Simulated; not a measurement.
# O3CoNd, r2SCAN +U: a self-consistent calculation at fixed positions

Program: an electronic-structure code (development build), plane waves with its own PAW datasets. The cell is a slab in vacuum. It was generated, and needn't be a real material.

## Input

Lengths are in Å, energies in eV and positions fractional. Keys for the starting density, mixing and convergence are left out.

```yaml
crystal:
  lattice:
    - [3.788109, 0.0, 0.0]
    - [-0.013542, 3.871517, 0.0]
    - [0.0, 0.0, 11.977426]
  atoms:
    - { symbol: O, position: [0.519504, 0.031766, 0.221343] }
    - { symbol: O, position: [0.477801, 0.508945, 0.080339] }
    - { symbol: O, position: [0.034263, 0.493461, 0.245049] }
    - { symbol: Co, position: [0.523078, 0.531978, 0.229478] }
    - { symbol: Nd, position: [0.959594, 0.012163, 0.095062] }
kpoints:
  mp_grid: { grid: [5, 5, 1], shift: [0.0, 0.5, 0.0] }
magnetization:
  spin_polarized: true
scf:
  occupations: { method: gaussian, width: 0.0117 }
hamiltonian:
  pseudopotentials: { kind: paw }
  xc: r2scan
  hubbard:
    projectors: all-electron-ortho-atomic
    sites:
      - { species: Co, l: d, u_eff: 6.44 }
      - { species: Nd, l: f, u_eff: 2.89 }
basis:
  ecutwfc: 500
```

## Result

- Free energy: -14181.3470 eV per cell, -2836.2694 eV per atom (its zero depends on the PAW datasets)
- Energy extrapolated to zero smearing: -14181.3470 eV per cell
- Valence electrons: 49
- k-points at the start of the run: 13
- Spin: collinear
- Total spin moment of the cell: about 5.0 μB

Electrons near each atom are the smooth valence density's integral over a sphere (radii in Å: O 0.95, Co 1.39, Nd 1.40). The spheres may overlap, only waves up to 11 Å⁻¹ are summed, and the values aren't ionic charges. The spin moments are the program's own, from other spheres that don't overlap.

| Atom | Electrons | Spin moment, μB |
|---|---|---|
| O 1 | 5.72 | -0.22 |
| O 2 | 5.69 | -0.09 |
| O 3 | 5.66 | -0.25 |
| Co 4 | 17.51 | 2.16 |
| Nd 5 | 11.40 | 2.90 |

Long-wave Fourier components of the smooth valence density, as its integral over the cell times exp(-iG·r), in electrons:

| h k l | d, Å | Re | Im |
|---|---|---|---|
| 0 0 1 | 11.977 | 19.3 | -38.6 |
| 0 0 2 | 5.989 | -18.8 | -21.5 |
| 0 0 3 | 3.993 | -9.99 | 8.66 |
| 0 1 0 | 3.872 | -10.3 | 1.15 |
| 1 0 0 | 3.788 | -10.7 | 2.84 |
| 0 1 1 | 3.684 | 2.36 | 11.0 |
| 0 1 -1 | 3.684 | -0.15 | -11.2 |
| 1 0 1 | 3.612 | 1.61 | 12.5 |
| 1 0 -1 | 3.612 | -2.88 | -9.77 |
| 0 1 2 | 3.251 | 12.5 | -2.18 |
| 0 1 -2 | 3.251 | 12.4 | -0.72 |
| 1 0 2 | 3.201 | 13.6 | 1.23 |
| 1 0 -2 | 3.201 | 10.1 | -3.31 |
| 0 0 4 | 2.994 | 11.9 | 0.98 |

This state isn't known to be the ground state. An open f shell has many self-consistent states, and a run often ends in a higher one.
